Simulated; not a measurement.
# Os, HSE06: a self-consistent calculation at fixed positions

Program: an electronic-structure code (development build), plane waves with its own PAW datasets. The system is an isolated atom, molecule or cluster in a periodic box.

## Input

Lengths are in Å, energies in eV and positions fractional. Keys for the starting density, mixing and convergence are left out.

```yaml
crystal:
  lattice:
    - [8.155344, 0.0, 0.0]
    - [0.0, 8.155344, 0.0]
    - [0.0, 0.0, 8.155344]
  atoms:
    - { symbol: Os, position: [0.5, 0.5, 0.5], spin: 4.0 }
kpoints:
  mp_grid: { grid: [1, 1, 1], shift: [0, 0, 0] }
magnetization:
  spin_polarized: true
scf:
  occupations: { method: fermi_dirac }
hamiltonian:
  pseudopotentials: { kind: paw }
  xc: hse06
basis:
  ecutwfc: 420
```

## Result

- Free energy: -11378.4111 eV per cell, -11378.4111 eV per atom (its zero depends on the PAW datasets)
- Energy extrapolated to zero smearing: -11378.4110 eV per cell
- Valence electrons: 16
- k-points at the start of the run: 1
- Spin: collinear
- Total spin moment of the cell: about 4.0 μB

Electrons near each atom are the smooth valence density's integral over a sphere (radii in Å: Os 1.40). The spheres may overlap, only waves up to 11 Å⁻¹ are summed, and the values aren't ionic charges. The spin moments are the program's own, from other spheres that don't overlap.

| Atom | Electrons | Spin moment, μB |
|---|---|---|
| Os 1 | 14.02 | 4.01 |

Long-wave Fourier components of the smooth valence density, as its integral over the cell times exp(-iG·r), in electrons:

| h k l | d, Å | Re | Im |
|---|---|---|---|
| 0 0 1 | 8.155 | -14.6 | 0.00 |
| 0 1 0 | 8.155 | -14.6 | 0.00 |
| 1 0 0 | 8.155 | -14.6 | 0.00 |
| 0 1 1 | 5.767 | 13.4 | 0.00 |
| 0 1 -1 | 5.767 | 13.4 | 0.00 |
| 1 0 1 | 5.767 | 13.3 | 0.00 |
| 1 0 -1 | 5.767 | 13.3 | 0.00 |
| 1 1 0 | 5.767 | 13.4 | 0.00 |
| 1 -1 0 | 5.767 | 13.4 | 0.00 |
| 1 1 1 | 4.708 | -12.3 | 0.00 |
| 1 1 -1 | 4.708 | -12.3 | 0.00 |
| 1 -1 1 | 4.708 | -12.3 | 0.00 |
| 1 -1 -1 | 4.708 | -12.3 | 0.00 |
| 0 0 2 | 4.078 | 11.4 | 0.00 |

This state isn't known to be the ground state.
